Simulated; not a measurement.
# Sr3Se3SbTbNi, a composed functional +U: a self-consistent calculation at fixed positions

Program: an electronic-structure code (development build), plane waves with its own PAW datasets. The cell is a stack of two films. It was generated, and needn't be a real material.

## Input

Lengths are in Å, energies in eV and positions fractional. Keys for the starting density, mixing and convergence are left out.

```yaml
crystal:
  lattice:
    - [4.358745, 0.015153, -0.000629]
    - [2.192496, 3.705697, -0.005428]
    - [-0.002073, -0.019441, 14.360065]
  atoms:
    - { symbol: Sr, position: [0.207767, 0.576774, 0.178268] }
    - { symbol: Sr, position: [0.555049, 0.897819, 0.420233] }
    - { symbol: Sr, position: [0.916822, 0.272804, 0.654892] }
    - { symbol: Se, position: [0.521277, 0.903532, 0.063582] }
    - { symbol: Se, position: [0.880923, 0.249603, 0.302839] }
    - { symbol: Se, position: [0.182303, 0.623353, 0.549497] }
    - { symbol: Sb, position: [0.345823, 0.703693, 0.789485] }
    - { symbol: Tb, position: [0.01192, 0.380854, 0.917637], spin: 6.0 }
    - { symbol: Ni, position: [0.684102, 0.084421, 0.857268], spin: 2.0 }
kpoints:
  mp_grid: { grid: [5, 5, 2], shift: [0.0, 0.5, 0.5] }
magnetization:
  spin_polarized: true
scf:
  occupations: { method: fermi_dirac }
hamiltonian:
  pseudopotentials: { kind: paw }
  xc: { exchange: { b88: 0.76, pbe: 0.24 }, correlation: lda }
  hubbard:
    projectors: all-electron-ortho-atomic
    sites:
      - { species: Ni, l: d, u_eff: 5.19 }
      - { species: Tb, l: f, u_eff: 2.02 }
total_charge: -1
basis:
  ecutwfc: 420
```

## Result

- Free energy: -49814.3140 eV per cell, -5534.9238 eV per atom (its zero depends on the PAW datasets)
- Energy extrapolated to zero smearing: -49814.2340 eV per cell
- Valence electrons: 131
- k-points at the start of the run: 25
- Spin: collinear
- Total spin moment of the cell: about 6.0 μB

Electrons near each atom are the smooth valence density's integral over a sphere (radii in Å: Sr 1.40, Se 1.40, Sb 1.40, Tb 1.40, Ni 1.38). The spheres may overlap, only waves up to 11 Å⁻¹ are summed, and the values aren't ionic charges. The spin moments are the program's own, from other spheres that don't overlap.

| Atom | Electrons | Spin moment, μB |
|---|---|---|
| Sr 1 | 8.15 | 0.01 |
| Sr 2 | 8.15 | 0.00 |
| Sr 3 | 8.28 | 0.01 |
| Se 4 | 15.24 | 0.00 |
| Se 5 | 15.29 | 0.00 |
| Se 6 | 15.32 | 0.00 |
| Sb 7 | 13.53 | -0.01 |
| Tb 8 | 17.00 | 5.77 |
| Ni 9 | 18.00 | 0.00 |

Long-wave Fourier components of the smooth valence density, as its integral over the cell times exp(-iG·r), in electrons:

| h k l | d, Å | Re | Im |
|---|---|---|---|
| 0 0 1 | 14.360 | 15.6 | 15.8 |
| 0 0 2 | 7.180 | -0.06 | 20.3 |
| 0 0 3 | 4.787 | -14.6 | 15.1 |
| 1 1 0 | 3.767 | 0.94 | -1.21 |
| 1 0 0 | 3.744 | 4.37 | 2.14 |
| 0 1 0 | 3.698 | 0.24 | -2.86 |
| 1 1 -1 | 3.645 | -8.17 | -11.8 |
| 1 1 1 | 3.642 | -28.3 | 1.73 |
| 1 0 1 | 3.624 | -6.56 | 8.61 |
| 1 0 -1 | 3.622 | -14.0 | 10.2 |
| 0 0 4 | 3.590 | -15.4 | -24.7 |
| 0 1 -1 | 3.584 | 13.1 | -3.93 |
| 0 1 1 | 3.579 | 8.73 | -9.03 |
| 1 1 -2 | 3.338 | -30.8 | 4.52 |

This state isn't known to be the ground state. An open f shell has many self-consistent states, and a run often ends in a higher one.
